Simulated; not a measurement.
# Er2Cs2Se6Zn2, PBE: a self-consistent calculation at fixed positions

Program: an electronic-structure code (development build), plane waves with its own PAW datasets. The cell is a slab in vacuum. It was generated, and needn't be a real material.

## Input

Lengths are in Å, energies in eV and positions fractional. Keys for the starting density, mixing and convergence are left out.

```yaml
crystal:
  lattice:
    - [4.178163, 0.0, 0.0]
    - [-0.62299, -10.879823, 0.0]
    - [0.0, 0.0, 14.913323]
  atoms:
    - { symbol: Er, position: [0.176434, 0.016803, 0.197683] }
    - { symbol: Er, position: [0.174493, 0.499308, 0.180546] }
    - { symbol: Cs, position: [0.113096, 0.751702, 0.442117] }
    - { symbol: Cs, position: [0.64806, 0.271278, 0.438346] }
    - { symbol: Se, position: [0.649627, 0.925673, 0.307383] }
    - { symbol: Se, position: [0.66773, 0.46721, 0.070965] }
    - { symbol: Se, position: [0.669195, 0.050087, 0.046591] }
    - { symbol: Se, position: [0.686986, 0.555456, 0.294186] }
    - { symbol: Se, position: [0.139181, 0.749528, 0.113009] }
    - { symbol: Se, position: [0.188503, 0.2412, 0.238343] }
    - { symbol: Zn, position: [0.591274, 0.745429, 0.238539] }
    - { symbol: Zn, position: [0.669708, 0.250457, 0.117672] }
kpoints:
  mp_grid: { grid: [4, 2, 1], shift: [0.5, 0.0, 0.0] }
magnetization:
  spin_polarized: false
scf:
  occupations: { method: fermi_dirac }
  lower_state_search: "off"
hamiltonian:
  pseudopotentials: { kind: paw }
  xc: pbe
basis:
  ecutwfc: 420
```

## Result

- Free energy: -74977.9317 eV per cell, -6248.1610 eV per atom (its zero depends on the PAW datasets)
- Energy extrapolated to zero smearing: -74977.3231 eV per cell
- Valence electrons: 182
- k-points at the start of the run: 4
- Spin: not polarised

Electrons near each atom are the smooth valence density's integral over a sphere (radii in Å: Er 1.40, Cs 1.40, Se 1.40, Zn 1.40). The spheres may overlap, only waves up to 11 Å⁻¹ are summed, and the values aren't ionic charges.

| Atom | Electrons |
|---|---|
| Er 1 | 20.01 |
| Er 2 | 20.09 |
| Cs 3 | 6.68 |
| Cs 4 | 6.68 |
| Se 5 | 15.23 |
| Se 6 | 15.08 |
| Se 7 | 14.89 |
| Se 8 | 15.19 |
| Se 9 | 14.85 |
| Se 10 | 15.14 |
| Zn 11 | 11.49 |
| Zn 12 | 11.17 |

Long-wave Fourier components of the smooth valence density, as its integral over the cell times exp(-iG·r), in electrons:

| h k l | d, Å | Re | Im |
|---|---|---|---|
| 0 0 1 | 14.913 | 42.7 | -133 |
| 0 1 0 | 10.880 | -1.79 | 2.17 |
| 0 1 1 | 8.789 | 3.23 | -6.78 |
| 0 1 -1 | 8.789 | -6.61 | -11.8 |
| 0 0 2 | 7.457 | -43.1 | -49.1 |
| 0 1 2 | 6.151 | -9.24 | -0.56 |
| 0 1 -2 | 6.151 | 10.4 | -15.2 |
| 0 2 0 | 5.440 | 19.8 | -4.61 |
| 0 2 1 | 5.111 | 17.7 | -23.5 |
| 0 2 -1 | 5.111 | 23.9 | 9.06 |
| 0 0 3 | 4.971 | -22.0 | -0.21 |
| 0 1 3 | 4.521 | 4.93 | 12.7 |
| 0 1 -3 | 4.521 | 13.0 | 0.01 |
| 0 2 2 | 4.395 | -16.6 | -7.38 |

This state isn't known to be the ground state.
